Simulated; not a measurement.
# Mg2In4S8, r2SCAN: a self-consistent calculation at fixed positions

Program: an electronic-structure code (development build), plane waves with its own PAW datasets. The cell is a slab in vacuum. It was generated, and needn't be a real material.

## Input

Lengths are in Å, energies in eV and positions fractional. Keys for the starting density, mixing and convergence are left out.

```yaml
crystal:
  lattice:
    - [7.427955, 0.0, 0.0]
    - [3.696553, -6.475364, 0.0]
    - [0.0, 0.0, 21.68752003]
  atoms:
    - { symbol: Mg, position: [0.160095, 0.176992, 0.51367886] }
    - { symbol: Mg, position: [0.497171, 0.54644, 0.56347152] }
    - { symbol: In, position: [0.688491, 0.638698, 0.39604051] }
    - { symbol: In, position: [0.765252, 0.871571, 0.52577985] }
    - { symbol: In, position: [0.149364, 0.649509, 0.40387172] }
    - { symbol: In, position: [0.67899, 0.115203, 0.39193047] }
    - { symbol: S, position: [0.653329, 0.707463, 0.59170156] }
    - { symbol: S, position: [0.190437, 0.124816, 0.60692396] }
    - { symbol: S, position: [0.09212, 0.706778, 0.59417346] }
    - { symbol: S, position: [0.978137, 0.529131, 0.46325071] }
    - { symbol: S, position: [0.446785, 0.518595, 0.44718683] }
    - { symbol: S, position: [0.948353, 0.995201, 0.47645453] }
    - { symbol: S, position: [0.639495, 0.142451, 0.60806953] }
    - { symbol: S, position: [0.533321, 0.962884, 0.46995457] }
kpoints:
  mp_grid: { grid: [3, 3, 1], shift: [0.5, 0.5, 0.0] }
magnetization:
  spin_polarized: false
scf:
  occupations: { method: fermi_dirac }
  lower_state_search: "off"
hamiltonian:
  pseudopotentials: { kind: paw }
  xc: r2scan
efield:
  axis: 3
  dipole_correction: true
  amplitude: -0.249
basis:
  ecutwfc: 500
```

## Result

- Free energy: -33542.2442 eV per cell, -2395.8746 eV per atom (its zero depends on the PAW datasets)
- Energy extrapolated to zero smearing: -33542.0391 eV per cell
- Valence electrons: 120
- k-points at the start of the run: 5
- Spin: not polarised

Electrons near each atom are the smooth valence density's integral over a sphere (radii in Å: Mg 1.40, In 1.40, S 1.32). The spheres may overlap, only waves up to 11 Å⁻¹ are summed, and the values aren't ionic charges.

| Atom | Electrons |
|---|---|
| Mg 1 | 9.29 |
| Mg 2 | 9.07 |
| In 3 | 11.46 |
| In 4 | 12.46 |
| In 5 | 11.75 |
| In 6 | 11.38 |
| S 7 | 5.40 |
| S 8 | 5.09 |
| S 9 | 5.03 |
| S 10 | 5.60 |
| S 11 | 5.56 |
| S 12 | 5.51 |
| S 13 | 5.03 |
| S 14 | 5.98 |

Long-wave Fourier components of the smooth valence density, as its integral over the cell times exp(-iG·r), in electrons:

| h k l | d, Å | Re | Im |
|---|---|---|---|
| 0 0 1 | 21.688 | -104 | -7.46 |
| 0 0 2 | 10.844 | 64.8 | 11.1 |
| 0 0 3 | 7.229 | -19.4 | -9.08 |
| 0 1 0 | 6.475 | 1.94 | 18.0 |
| 1 0 0 | 6.451 | -5.49 | 17.3 |
| 1 1 0 | 6.436 | -5.38 | 14.2 |
| 0 1 1 | 6.205 | 1.61 | -10.8 |
| 0 1 -1 | 6.205 | -6.42 | -20.6 |
| 1 0 1 | 6.183 | 10.1 | -14.6 |
| 1 0 -1 | 6.183 | -2.53 | -13.7 |
| 1 1 1 | 6.170 | 12.4 | -12.2 |
| 1 1 -1 | 6.170 | -1.18 | -10.8 |
| 0 1 2 | 5.560 | -1.78 | 2.08 |
| 0 1 -2 | 5.560 | 9.82 | 17.1 |

This state isn't known to be the ground state.
